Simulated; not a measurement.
# KF3Sn, PBE: a self-consistent calculation at fixed positions

Program: an electronic-structure code (development build), plane waves with its own PAW datasets. The cell is a known structure type with other elements put in, at an estimated volume. It was generated, and needn't be a real material.

## Input

Lengths are in Å, energies in eV and positions fractional. Keys for the starting density, mixing and convergence are left out.

```yaml
crystal:
  lattice:
    - [4.6679, 0.0, 0.0]
    - [0.0, 4.6679, 0.0]
    - [0.0, 0.0, 4.6679]
  atoms:
    - { symbol: K, position: [0.5, 0.5, 0.5] }
    - { symbol: F, position: [0.5, 0.0, 0.0] }
    - { symbol: F, position: [0.0, 0.5, 0.0] }
    - { symbol: F, position: [0.0, 0.0, 0.5] }
    - { symbol: Sn, position: [0.0, 0.0, 0.0] }
kpoints:
  mp_grid: { grid: [4, 4, 4], shift: [0.5, 0.5, 0.5] }
magnetization:
  spin_polarized: false
scf:
  occupations: { method: fermi_dirac, width: 0.0264 }
  lower_state_search: "off"
hamiltonian:
  pseudopotentials: { kind: paw }
  xc: pbe
basis:
  ecutwfc: 420
```

## Result

- Free energy: -9990.7270 eV per cell, -1998.1454 eV per atom (its zero depends on the PAW datasets)
- Energy extrapolated to zero smearing: -9990.7270 eV per cell
- Valence electrons: 44
- k-points at the start of the run: 4
- Spin: not polarised

Electrons near each atom are the smooth valence density's integral over a sphere (radii in Å: K 1.40, F 0.96, Sn 1.40). The spheres may overlap, only waves up to 11 Å⁻¹ are summed, and the values aren't ionic charges.

| Atom | Electrons |
|---|---|
| K 1 | 7.76 |
| F 2 | 6.67 |
| F 3 | 6.67 |
| F 4 | 6.67 |
| Sn 5 | 12.03 |

Long-wave Fourier components of the smooth valence density, as the integral over the cell of the density times exp(-iG·r), in electrons:

| h k l | d, Å | Re | Im |
|---|---|---|---|
| 0 0 1 | 4.668 | 10.4 | 0.00 |
| 0 1 0 | 4.668 | 10.4 | 0.00 |
| 1 0 0 | 4.668 | 10.4 | 0.00 |
| 0 1 1 | 3.301 | 8.38 | 0.00 |
| 0 1 -1 | 3.301 | 8.38 | 0.00 |
| 1 0 1 | 3.301 | 8.38 | 0.00 |
| 1 0 -1 | 3.301 | 8.38 | 0.00 |
| 1 1 0 | 3.301 | 8.38 | 0.00 |
| 1 -1 0 | 3.301 | 8.38 | 0.00 |
| 1 1 1 | 2.695 | -12.7 | 0.00 |
| 1 1 -1 | 2.695 | -12.7 | 0.00 |
| 1 -1 1 | 2.695 | -12.7 | 0.00 |
| 1 -1 -1 | 2.695 | -12.7 | 0.00 |
| 0 0 2 | 2.334 | 24.1 | 0.00 |

This state isn't known to be the ground state.
